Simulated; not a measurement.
# Mg4Pt2Si2, a composed functional: a self-consistent calculation at fixed positions

Program: an electronic-structure code (development build), plane waves with its own PAW datasets. The cell is strained, with displaced atoms. It was generated, and needn't be a real material.

## Input

Lengths are in Å, energies in eV and positions fractional. Keys for the starting density, mixing and convergence are left out.

```yaml
crystal:
  lattice:
    - [2.101264, 3.652081, 0.004406]
    - [-2.109236, 3.656684, -0.000782]
    - [0.010417, 0.004201, 8.460332]
  atoms:
    - { symbol: Mg, position: [0.325188, 0.307213, 0.581442] }
    - { symbol: Mg, position: [0.725611, 0.60882, 0.090455] }
    - { symbol: Mg, position: [0.35577, 0.329702, 0.916742] }
    - { symbol: Mg, position: [0.664885, 0.637709, 0.433606] }
    - { symbol: Pt, position: [0.345387, 0.348834, 0.23952] }
    - { symbol: Pt, position: [0.66926, 0.674644, 0.762682] }
    - { symbol: Si, position: [0.984678, 0.046637, 0.218654] }
    - { symbol: Si, position: [0.996077, 0.029149, 0.73947] }
kpoints:
  mp_grid: { grid: [3, 3, 1], shift: [0, 0, 0] }
magnetization:
  spin_polarized: false
scf:
  occupations: { method: fermi_dirac }
hamiltonian:
  pseudopotentials: { kind: paw }
  xc:
    exchange: pbe
    correlation: pbe
    exx: { coeff: 0.356, omega: 0.161 }
basis:
  ecutwfc: 420
```

## Result

The hybrid ran on the mesh above. Its free energy and density were then corrected to a 5×5×2 mesh, by adding the change that a PBE run showed between the two meshes.

- Free energy: -34026.9025 eV per cell, -4253.3628 eV per atom (its zero depends on the PAW datasets)
- Valence electrons: 84
- k-points at the start of the run: 5
- Spin: not polarised

Electrons near each atom are the smooth valence density's integral over a sphere (radii in Å: Mg 1.40, Pt 1.40, Si 1.40). The spheres may overlap, only waves up to 11 Å⁻¹ are summed, and the values aren't ionic charges.

| Atom | Electrons |
|---|---|
| Mg 1 | 9.19 |
| Mg 2 | 9.41 |
| Mg 3 | 9.21 |
| Mg 4 | 9.07 |
| Pt 5 | 17.37 |
| Pt 6 | 17.36 |
| Si 7 | 3.64 |
| Si 8 | 3.60 |

Long-wave Fourier components of the smooth valence density, as the integral over the cell of the density times exp(-iG·r), in electrons:

| h k l | d, Å | Re | Im |
|---|---|---|---|
| 0 0 1 | 8.460 | 2.20 | 0.45 |
| 0 0 2 | 4.230 | -14.4 | -1.94 |
| 1 1 0 | 3.654 | -22.8 | -0.38 |
| 0 1 0 | 3.652 | -27.4 | -3.08 |
| 1 0 0 | 3.645 | -23.4 | 2.15 |
| 1 1 1 | 3.356 | 8.93 | -1.41 |
| 0 1 -1 | 3.355 | 7.01 | -4.26 |
| 1 1 -1 | 3.354 | -8.48 | 5.49 |
| 0 1 1 | 3.351 | -11.0 | 2.95 |
| 1 0 1 | 3.351 | -6.71 | 0.45 |
| 1 0 -1 | 3.344 | 8.17 | 2.13 |
| 0 0 3 | 2.820 | -8.09 | 0.37 |
| 1 1 2 | 2.767 | 1.51 | 0.42 |
| 0 1 -2 | 2.767 | 3.60 | -1.75 |

This state isn't known to be the ground state.
